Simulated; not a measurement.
# Al6Pt4La2, LDA with spin-orbit coupling: a self-consistent calculation at fixed positions

Program: an electronic-structure code (development build), plane waves with its own PAW datasets. The cell is a known structure type with other elements put in, at an estimated volume. It was generated, and needn't be a real material.

## Input

Lengths are in Å, energies in eV and positions fractional. Keys for the starting density, mixing and convergence are left out.

```yaml
crystal:
  lattice:
    - [5.210908, 4.012804, 0.0]
    - [5.210908, -4.012804, 0.0]
    - [0.0, 0.0, -5.263053]
  atoms:
    - { symbol: Al, position: [0.4758, 0.9178, 0.75] }
    - { symbol: Al, position: [0.5242, 0.0822, 0.25] }
    - { symbol: Al, position: [0.9178, 0.4758, 0.25] }
    - { symbol: Al, position: [0.0822, 0.5242, 0.75] }
    - { symbol: Pt, position: [0.2003, 0.2003, 0.0] }
    - { symbol: Pt, position: [0.7997, 0.7997, 0.5] }
    - { symbol: Pt, position: [0.7997, 0.7997, 0.0] }
    - { symbol: Pt, position: [0.2003, 0.2003, 0.5] }
    - { symbol: Al, position: [0.0601, 0.9399, 0.75] }
    - { symbol: Al, position: [0.9399, 0.0601, 0.25] }
    - { symbol: La, position: [0.6538, 0.3462, 0.75] }
    - { symbol: La, position: [0.3462, 0.6538, 0.25] }
kpoints:
  mp_grid: { grid: [3, 3, 4], shift: [0.0, 0.0, 0.0] }
magnetization:
  noncollinear: true
  spin_orbit: true
scf:
  occupations: { method: cold, width: 0.2592 }
hamiltonian:
  pseudopotentials: { kind: paw_fr }
  xc: lda
basis:
  ecutwfc: 420
```

## Result

- Free energy: -64364.2041 eV per cell, -5363.6837 eV per atom (its zero depends on the PAW datasets)
- Energy extrapolated to zero smearing: -64364.2077 eV per cell
- Valence electrons: 112
- k-points at the start of the run: 12
- Spin: spinor wavefunctions, with every site's spin moment under 0.01 μB

Electrons near each atom are the smooth valence density's integral over a sphere (radii in Å: Al 1.40, Pt 1.40, La 1.40). The spheres may overlap, only waves up to 11 Å⁻¹ are summed, and the values aren't ionic charges.

| Atom | Electrons |
|---|---|
| Al 1 | 2.50 |
| Al 2 | 2.50 |
| Al 3 | 2.50 |
| Al 4 | 2.50 |
| Pt 5 | 17.39 |
| Pt 6 | 17.39 |
| Pt 7 | 17.39 |
| Pt 8 | 17.39 |
| Al 9 | 2.57 |
| Al 10 | 2.57 |
| La 11 | 8.21 |
| La 12 | 8.21 |

Long-wave Fourier components of the smooth valence density, as its integral over the cell times exp(-iG·r), in electrons:

| h k l | d, Å | Re | Im |
|---|---|---|---|
| 0 1 0 | 6.359 | 13.4 | 0.00 |
| 1 0 0 | 6.359 | 13.4 | 0.00 |
| 1 1 0 | 5.211 | -36.0 | 0.00 |
| 0 1 1 | 4.054 | 7.36 | 0.00 |
| 0 1 -1 | 4.054 | -7.36 | 0.00 |
| 1 0 1 | 4.054 | -7.36 | 0.00 |
| 1 0 -1 | 4.054 | 7.36 | 0.00 |
| 1 -1 0 | 4.013 | 46.7 | 0.00 |
| 1 -1 1 | 3.191 | 8.09 | 0.00 |
| 1 -1 -1 | 3.191 | -8.09 | 0.00 |
| 1 2 0 | 3.188 | -40.1 | 0.00 |
| 2 1 0 | 3.188 | -40.1 | 0.00 |
| 0 2 0 | 3.179 | -37.4 | 0.00 |
| 2 0 0 | 3.179 | -37.4 | 0.00 |

This state isn't known to be the ground state.
